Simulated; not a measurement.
# Zr4C6, PBEsol: a self-consistent calculation at fixed positions

Program: an electronic-structure code (development build), plane waves with its own PAW datasets. The cell is a known structure type with other elements put in, at an estimated volume. It was generated, and needn't be a real material.

## Input

Lengths are in Å, energies in eV and positions fractional. Keys for the starting density, mixing and convergence are left out.

```yaml
crystal:
  lattice:
    - [-4.079103, 0.0, 2.374294]
    - [4.079103, 0.0, 2.374294]
    - [0.0, 5.941133, 2.374294]
  atoms:
    - { symbol: Zr, position: [0.767, 0.125, 0.108] }
    - { symbol: Zr, position: [0.233, 0.875, 0.892] }
    - { symbol: Zr, position: [0.875, 0.017, 0.608] }
    - { symbol: Zr, position: [0.625, 0.483, 0.392] }
    - { symbol: C, position: [0.52, 0.52, 0.0] }
    - { symbol: C, position: [0.27, 0.77, 0.5] }
    - { symbol: C, position: [0.193, 0.567, 0.24] }
    - { symbol: C, position: [0.807, 0.433, 0.76] }
    - { symbol: C, position: [0.317, 0.443, 0.74] }
    - { symbol: C, position: [0.183, 0.057, 0.26] }
kpoints:
  mp_grid: { grid: [5, 5, 3], shift: [0.5, 0.5, 0.5] }
magnetization:
  spin_polarized: false
scf:
  occupations: { method: fermi_dirac }
  lower_state_search: "off"
hamiltonian:
  pseudopotentials: { kind: paw }
  xc: pbesol
basis:
  ecutwfc: 420
```

## Result

- Free energy: -17986.2593 eV per cell, -1798.6259 eV per atom (its zero depends on the PAW datasets)
- Energy extrapolated to zero smearing: -17986.1801 eV per cell
- Valence electrons: 72
- k-points at the start of the run: 24
- Spin: not polarised

Electrons near each atom are the smooth valence density's integral over a sphere (radii in Å: Zr 1.40, C 1.06). The spheres may overlap, only waves up to 11 Å⁻¹ are summed, and the values aren't ionic charges.

| Atom | Electrons |
|---|---|
| Zr 1 | 10.33 |
| Zr 2 | 10.33 |
| Zr 3 | 10.33 |
| Zr 4 | 10.33 |
| C 5 | 3.41 |
| C 6 | 3.41 |
| C 7 | 3.58 |
| C 8 | 3.58 |
| C 9 | 3.58 |
| C 10 | 3.58 |

Long-wave Fourier components of the smooth valence density, as its integral over the cell times exp(-iG·r), in electrons:

| h k l | d, Å | Re | Im |
|---|---|---|---|
| 0 1 0 | 3.879 | 3.19 | -0.48 |
| 0 1 1 | 3.879 | 0.48 | 3.19 |
| 1 0 0 | 3.879 | 0.48 | 3.19 |
| 1 0 1 | 3.879 | 3.19 | -0.48 |
| 1 -1 1 | 3.363 | -8.70 | 0.00 |
| 1 -1 -1 | 3.363 | -8.70 | 0.00 |
| 0 0 2 | 2.971 | 0.39 | 0.00 |
| 0 1 2 | 2.850 | -3.67 | -6.64 |
| 0 1 -1 | 2.850 | 6.64 | -3.67 |
| 1 0 2 | 2.850 | 6.64 | -3.67 |
| 1 0 -1 | 2.850 | -3.67 | -6.64 |
| 1 -1 2 | 2.401 | 13.8 | 0.00 |
| 1 -1 -2 | 2.401 | -13.8 | 0.00 |
| 1 -2 0 | 2.315 | -6.85 | 6.90 |

This state isn't known to be the ground state.
